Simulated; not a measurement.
# La3Sn7Co2, PBE: a self-consistent calculation at fixed positions

Program: an electronic-structure code (development build), plane waves with its own PAW datasets. The cell is disordered. It was generated, and needn't be a real material.

## Input

Lengths are in Å, energies in eV and positions fractional. Keys for the starting density, mixing and convergence are left out.

```yaml
crystal:
  lattice:
    - [6.851333, 0.574653, 0.162148]
    - [-1.081013, 7.070607, -1.383629]
    - [0.094314, 0.821023, 6.395957]
  atoms:
    - { symbol: La, position: [0.996249, 0.981878, 0.793593] }
    - { symbol: La, position: [0.192147, 0.538492, 0.817393] }
    - { symbol: Sn, position: [0.664627, 0.781733, 0.239466] }
    - { symbol: Sn, position: [0.782943, 0.339743, 0.978982] }
    - { symbol: La, position: [0.399365, 0.405709, 0.310968] }
    - { symbol: Sn, position: [0.991715, 0.588091, 0.265359] }
    - { symbol: Sn, position: [0.551791, 0.834456, 0.842007] }
    - { symbol: Sn, position: [0.41619, 0.180703, 0.874251] }
    - { symbol: Sn, position: [0.619626, 0.088767, 0.507919] }
    - { symbol: Sn, position: [0.302561, 0.823444, 0.445604] }
    - { symbol: Co, position: [0.961881, 0.290686, 0.489646] }
    - { symbol: Co, position: [0.778421, 0.594348, 0.627165] }
kpoints:
  mp_grid: { grid: [3, 3, 3], shift: [0.0, 0.5, 0.0] }
magnetization:
  spin_polarized: false
scf:
  occupations: { method: fermi_dirac }
  lower_state_search: "off"
hamiltonian:
  pseudopotentials: { kind: paw }
  xc: pbe
basis:
  ecutwfc: 420
```

## Result

- Free energy: -71169.9305 eV per cell, -5930.8275 eV per atom (its zero depends on the PAW datasets)
- Energy extrapolated to zero smearing: -71169.7228 eV per cell
- Valence electrons: 165
- k-points at the start of the run: 14
- Spin: not polarised

Electrons near each atom are the smooth valence density's integral over a sphere (radii in Å: La 1.40, Sn 1.40, Co 1.39). The spheres may overlap, only waves up to 11 Å⁻¹ are summed, and the values aren't ionic charges.

| Atom | Electrons |
|---|---|
| La 1 | 8.25 |
| La 2 | 8.32 |
| Sn 3 | 12.42 |
| Sn 4 | 12.30 |
| La 5 | 8.29 |
| Sn 6 | 12.43 |
| Sn 7 | 12.44 |
| Sn 8 | 12.47 |
| Sn 9 | 12.45 |
| Sn 10 | 12.39 |
| Co 11 | 16.32 |
| Co 12 | 16.31 |

Long-wave Fourier components of the smooth valence density, as its integral over the cell times exp(-iG·r), in electrons:

| h k l | d, Å | Re | Im |
|---|---|---|---|
| 0 1 0 | 7.252 | -11.7 | 3.85 |
| 1 0 0 | 6.853 | -3.67 | 24.2 |
| 0 0 1 | 6.428 | -21.0 | 11.1 |
| 1 -1 0 | 5.160 | -25.7 | 2.98 |
| 0 1 -1 | 4.970 | -6.44 | -14.1 |
| 1 1 0 | 4.820 | -26.8 | -15.3 |
| 1 0 1 | 4.795 | -14.3 | -7.64 |
| 0 1 1 | 4.665 | 8.80 | 6.84 |
| 1 0 -1 | 4.589 | -8.87 | 1.16 |
| 1 -1 1 | 4.188 | 17.8 | -3.59 |
| 1 -1 -1 | 3.878 | 5.04 | -9.41 |
| 1 1 -1 | 3.877 | -5.41 | 11.4 |
| 1 1 1 | 3.835 | 7.38 | 11.9 |
| 0 2 0 | 3.626 | -15.9 | 1.33 |

This state isn't known to be the ground state.
